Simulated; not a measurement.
# Sn2Lu2Ag2, PBE: a self-consistent calculation at fixed positions

Program: an electronic-structure code (development build), plane waves with its own PAW datasets. The cell is strained, with displaced atoms. It was generated, and needn't be a real material.

## Input

Lengths are in Å, energies in eV and positions fractional. Keys for the starting density, mixing and convergence are left out.

```yaml
crystal:
  lattice:
    - [4.505835, 0.036871, 0.083675]
    - [-2.220986, 4.004987, -0.005764]
    - [0.130559, 0.064992, 7.245997]
  atoms:
    - { symbol: Sn, position: [0.323468, 0.659512, 0.270425] }
    - { symbol: Sn, position: [0.681764, 0.350904, 0.792711] }
    - { symbol: Lu, position: [0.011833, 0.009966, 0.002746] }
    - { symbol: Lu, position: [0.979816, 0.990432, 0.489018] }
    - { symbol: Ag, position: [0.351585, 0.666167, 0.681491] }
    - { symbol: Ag, position: [0.614186, 0.313005, 0.17699] }
kpoints:
  mp_grid: { grid: [5, 5, 3], shift: [0.5, 0.0, 0.5] }
magnetization:
  spin_polarized: false
scf:
  occupations: { method: fermi_dirac }
  lower_state_search: "off"
hamiltonian:
  pseudopotentials: { kind: paw }
  xc: pbe
basis:
  ecutwfc: 420
```

## Result

- Free energy: -56696.8329 eV per cell, -9449.4722 eV per atom (its zero depends on the PAW datasets)
- Energy extrapolated to zero smearing: -56696.8144 eV per cell
- Valence electrons: 116
- k-points at the start of the run: 38
- Spin: not polarised

Electrons near each atom are the smooth valence density's integral over a sphere (radii in Å: Sn 1.40, Lu 1.40, Ag 1.40). The spheres may overlap, only waves up to 11 Å⁻¹ are summed, and the values aren't ionic charges.

| Atom | Electrons |
|---|---|
| Sn 1 | 12.51 |
| Sn 2 | 12.48 |
| Lu 3 | 22.91 |
| Lu 4 | 22.84 |
| Ag 5 | 18.26 |
| Ag 6 | 18.36 |

Long-wave Fourier components of the smooth valence density, as the integral over the cell of the density times exp(-iG·r), in electrons:

| h k l | d, Å | Re | Im |
|---|---|---|---|
| 0 0 1 | 7.242 | 2.23 | -2.10 |
| 0 1 0 | 4.023 | 14.8 | -0.54 |
| 1 0 0 | 3.956 | 10.4 | -1.02 |
| 1 -1 0 | 3.904 | 18.6 | 0.48 |
| 0 0 2 | 3.621 | 2.41 | -12.9 |
| 0 1 1 | 3.543 | -7.74 | -19.7 |
| 1 0 1 | 3.533 | 0.65 | 9.00 |
| 0 1 -1 | 3.491 | 7.31 | -12.5 |
| 1 -1 1 | 3.470 | -7.90 | -18.0 |
| 1 0 -1 | 3.414 | -3.72 | 7.54 |
| 1 -1 -1 | 3.404 | 7.60 | -13.3 |
| 1 0 2 | 2.727 | 44.6 | 14.4 |
| 0 1 2 | 2.715 | 46.6 | 5.36 |
| 1 -1 2 | 2.686 | 44.5 | 5.18 |

This state isn't known to be the ground state.
